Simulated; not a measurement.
# O10Mo2V2Ge, PBE: a self-consistent calculation at fixed positions

Program: an electronic-structure code (development build), plane waves with its own PAW datasets. The cell is a crystal's, with a point defect. It was generated, and needn't be a real material.

## Input

Lengths are in Å, energies in eV and positions fractional. Keys for the starting density, mixing and convergence are left out.

```yaml
crystal:
  lattice:
    - [6.865091, 0.062586, -0.174926]
    - [0.062586, 7.060477, 0.149051]
    - [-0.112895, 0.096196, 4.331873]
  atoms:
    - { symbol: O, position: [0.249342, 0.260542, 0.215649] }
    - { symbol: O, position: [0.767702, 0.756703, 0.762048] }
    - { symbol: O, position: [0.716375, 0.47839, 0.255577] }
    - { symbol: O, position: [0.045455, 0.706323, 0.242639] }
    - { symbol: O, position: [0.803052, 0.029452, 0.244757] }
    - { symbol: O, position: [0.474432, 0.800447, 0.266907] }
    - { symbol: O, position: [0.285838, 0.545711, 0.739698] }
    - { symbol: O, position: [0.984992, 0.305913, 0.747869] }
    - { symbol: O, position: [0.219776, 0.959536, 0.745738] }
    - { symbol: O, position: [0.537787, 0.19517, 0.741887] }
    - { symbol: Mo, position: [0.251711, 0.760022, 0.514627] }
    - { symbol: Mo, position: [0.748133, 0.255413, 0.483429] }
    - { symbol: V, position: [0.252071, 0.25453, 0.832508] }
    - { symbol: V, position: [0.757332, 0.740652, 0.158329] }
    - { symbol: Ge, position: [0.035617, 0.015667, 0.18925] }
kpoints:
  mp_grid: { grid: [3, 3, 4], shift: [0.5, 0.5, 0.5] }
magnetization:
  spin_polarized: false
scf:
  occupations: { method: fermi_dirac, width: 0.0379 }
  lower_state_search: "off"
hamiltonian:
  pseudopotentials: { kind: paw }
  xc: pbe
basis:
  ecutwfc: 420
```

## Result

- Free energy: -25704.8549 eV per cell, -1713.6570 eV per atom (its zero depends on the PAW datasets)
- Energy extrapolated to zero smearing: -25704.8303 eV per cell
- Valence electrons: 128
- k-points at the start of the run: 18
- Spin: not polarised

Electrons near each atom are the smooth valence density's integral over a sphere (radii in Å: O 0.95, Mo 1.40, V 1.40, Ge 1.40). The spheres may overlap, only waves up to 11 Å⁻¹ are summed, and the values aren't ionic charges.

| Atom | Electrons |
|---|---|
| O 1 | 5.66 |
| O 2 | 5.58 |
| O 3 | 5.70 |
| O 4 | 5.73 |
| O 5 | 5.90 |
| O 6 | 5.60 |
| O 7 | 5.70 |
| O 8 | 5.64 |
| O 9 | 5.74 |
| O 10 | 5.60 |
| Mo 11 | 13.89 |
| Mo 12 | 13.15 |
| V 13 | 13.24 |
| V 14 | 13.06 |
| Ge 15 | 13.91 |

Long-wave Fourier components of the smooth valence density, as its integral over the cell times exp(-iG·r), in electrons:

| h k l | d, Å | Re | Im |
|---|---|---|---|
| 0 1 0 | 7.054 | 12.0 | 0.16 |
| 1 0 0 | 6.857 | 13.5 | -3.72 |
| 1 1 0 | 4.966 | 7.31 | -3.74 |
| 1 -1 0 | 4.869 | 11.9 | -2.96 |
| 0 0 1 | 4.324 | -4.71 | -10.1 |
| 0 1 1 | 3.761 | 21.5 | -9.91 |
| 1 0 -1 | 3.747 | -15.7 | 9.31 |
| 0 1 -1 | 3.617 | -14.4 | 8.36 |
| 1 0 1 | 3.575 | 25.7 | -10.6 |
| 0 2 0 | 3.527 | -32.6 | -0.13 |
| 2 0 0 | 3.429 | -34.2 | -3.59 |
| 1 -1 -1 | 3.347 | 32.8 | 10.1 |
| 1 1 -1 | 3.272 | -19.2 | 10.4 |
| 1 1 1 | 3.251 | -27.1 | -9.37 |

This state isn't known to be the ground state.
